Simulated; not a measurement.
# MgBi2BrO4, PBE: a self-consistent calculation at fixed positions

Program: an electronic-structure code (development build), plane waves with its own PAW datasets. The cell is a known structure type with other elements put in, then strained and with its atoms displaced. It was generated, and needn't be a real material.

## Input

Lengths are in Å, energies in eV and positions fractional. Keys for the starting density, mixing and convergence are left out.

```yaml
crystal:
  lattice:
    - [3.803514, 0.030027, 0.092881]
    - [0.030027, 3.852305, -0.055425]
    - [0.220281, -0.131447, 9.219079]
  atoms:
    - { symbol: Mg, position: [0.037655, 0.961224, 0.990836] }
    - { symbol: Bi, position: [0.53241, 0.557173, 0.718389] }
    - { symbol: Bi, position: [0.494652, 0.460635, 0.269275] }
    - { symbol: Br, position: [0.055195, 0.958096, 0.502674] }
    - { symbol: O, position: [0.476886, 0.994492, 0.846007] }
    - { symbol: O, position: [0.019278, 0.557986, 0.854508] }
    - { symbol: O, position: [0.515937, 0.002052, 0.148814] }
    - { symbol: O, position: [0.001872, 0.556077, 0.140852] }
kpoints:
  mp_grid: { grid: [5, 5, 2], shift: [0.5, 0.0, 0.5] }
magnetization:
  spin_polarized: false
scf:
  occupations: { method: fermi_dirac }
  lower_state_search: "off"
hamiltonian:
  pseudopotentials: { kind: paw }
  xc: pbe
basis:
  ecutwfc: 420
```

## Result

- Free energy: -31769.6890 eV per cell, -3971.2111 eV per atom (its zero depends on the PAW datasets)
- Energy extrapolated to zero smearing: -31769.6101 eV per cell
- Valence electrons: 71
- k-points at the start of the run: 25
- Spin: not polarised

Electrons near each atom are the smooth valence density's integral over a sphere (radii in Å: Mg 1.40, Bi 1.40, Br 1.40, O 0.95). The spheres may overlap, only waves up to 11 Å⁻¹ are summed, and the values aren't ionic charges.

| Atom | Electrons |
|---|---|
| Mg 1 | 9.21 |
| Bi 2 | 12.79 |
| Bi 3 | 12.79 |
| Br 4 | 6.09 |
| O 5 | 5.65 |
| O 6 | 5.61 |
| O 7 | 5.62 |
| O 8 | 5.58 |

Long-wave Fourier components of the smooth valence density, as its integral over the cell times exp(-iG·r), in electrons:

| h k l | d, Å | Re | Im |
|---|---|---|---|
| 0 0 1 | 9.208 | 12.8 | 0.71 |
| 0 0 2 | 4.604 | -13.5 | -0.98 |
| 0 1 0 | 3.851 | -6.32 | 7.70 |
| 1 0 0 | 3.800 | -7.63 | -2.49 |
| 0 1 -1 | 3.590 | 12.3 | 1.79 |
| 1 0 1 | 3.574 | 6.64 | -0.57 |
| 0 1 1 | 3.516 | 0.94 | 3.61 |
| 1 0 -1 | 3.454 | 7.77 | -2.13 |
| 0 0 3 | 3.069 | -5.49 | 1.50 |
| 1 0 2 | 3.003 | 27.5 | -1.77 |
| 0 1 -2 | 2.997 | 21.6 | -0.64 |
| 0 1 2 | 2.912 | 23.0 | 2.67 |
| 1 0 -2 | 2.863 | 21.6 | -5.16 |
| 1 1 0 | 2.728 | 5.94 | 1.27 |

This state isn't known to be the ground state.
